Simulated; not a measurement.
# Hg6Sm2, PBE +U: a self-consistent calculation at fixed positions

Program: an electronic-structure code (development build), plane waves with its own PAW datasets. The cell is a known structure type with other elements put in, at an estimated volume. It was generated, and needn't be a real material.

## Input

Lengths are in Å, energies in eV and positions fractional. Keys for the starting density, mixing and convergence are left out.

```yaml
crystal:
  lattice:
    - [6.48865574, 0.0, 0.0]
    - [-3.24432738, 5.61934434, 0.0]
    - [0.0, 0.0, 4.85146477]
  atoms:
    - { symbol: Hg, position: [0.833, 0.666, 0.25] }
    - { symbol: Hg, position: [0.167, 0.833, 0.75] }
    - { symbol: Hg, position: [0.334, 0.167, 0.25] }
    - { symbol: Hg, position: [0.167, 0.334, 0.75] }
    - { symbol: Hg, position: [0.833, 0.167, 0.25] }
    - { symbol: Hg, position: [0.666, 0.833, 0.75] }
    - { symbol: Sm, position: [0.3333, 0.6667, 0.25], spin: 5.0 }
    - { symbol: Sm, position: [0.6666, 0.3333, 0.75], spin: -5.0 }
kpoints:
  mp_grid: { grid: [3, 3, 4], shift: [0.0, 0.0, 0.0] }
magnetization:
  spin_polarized: true
scf:
  occupations: { method: fermi_dirac }
hamiltonian:
  pseudopotentials: { kind: paw }
  xc: pbe
  hubbard:
    projectors: all-electron-ortho-atomic
    sites: [{ species: Sm, l: f, u_eff: 4.27 }]
basis:
  ecutwfc: 420
```

## Result

- Free energy: -99370.8886 eV per cell, -12421.3611 eV per atom (its zero depends on the PAW datasets)
- Energy extrapolated to zero smearing: -99370.8052 eV per cell
- Valence electrons: 152
- k-points at the start of the run: 19 (the crystal's symmetry wasn't imposed)
- Spin: collinear
- Total spin moment of the cell: about 0.0 μB

Electrons near each atom are the smooth valence density's integral over a sphere (radii in Å: Hg 1.40, Sm 1.40). The spheres may overlap, only waves up to 11 Å⁻¹ are summed, and the values aren't ionic charges. The spin moments are the program's own, from other spheres that don't overlap.

| Atom | Electrons | Spin moment, μB |
|---|---|---|
| Hg 1 | 18.68 | 0.00 |
| Hg 2 | 18.68 | 0.00 |
| Hg 3 | 18.68 | 0.00 |
| Hg 4 | 18.68 | 0.00 |
| Hg 5 | 18.68 | 0.00 |
| Hg 6 | 18.68 | 0.00 |
| Sm 7 | 13.93 | 5.82 |
| Sm 8 | 13.93 | -5.82 |

Long-wave Fourier components of the smooth valence density, as its integral over the cell times exp(-iG·r), in electrons:

| h k l | d, Å | Re | Im |
|---|---|---|---|
| 0 1 0 | 5.619 | 3.92 | 0.00 |
| 1 0 0 | 5.619 | 3.91 | 0.00 |
| 1 -1 0 | 5.619 | 3.91 | 0.00 |
| 0 1 1 | 3.672 | -7.11 | 0.00 |
| 0 1 -1 | 3.672 | 7.11 | 0.00 |
| 1 0 1 | 3.672 | 7.11 | 0.00 |
| 1 0 -1 | 3.672 | -7.11 | 0.01 |
| 1 -1 1 | 3.672 | -7.11 | 0.00 |
| 1 -1 -1 | 3.672 | 7.11 | -0.01 |
| 1 1 0 | 3.244 | -7.71 | 0.01 |
| 1 -2 0 | 3.244 | -7.71 | 0.01 |
| 2 -1 0 | 3.244 | -7.71 | 0.01 |
| 0 2 0 | 2.810 | -43.6 | 0.00 |
| 2 0 0 | 2.810 | -43.6 | -0.01 |

This state isn't known to be the ground state. An open f shell has many self-consistent states, and a run often ends in a higher one.
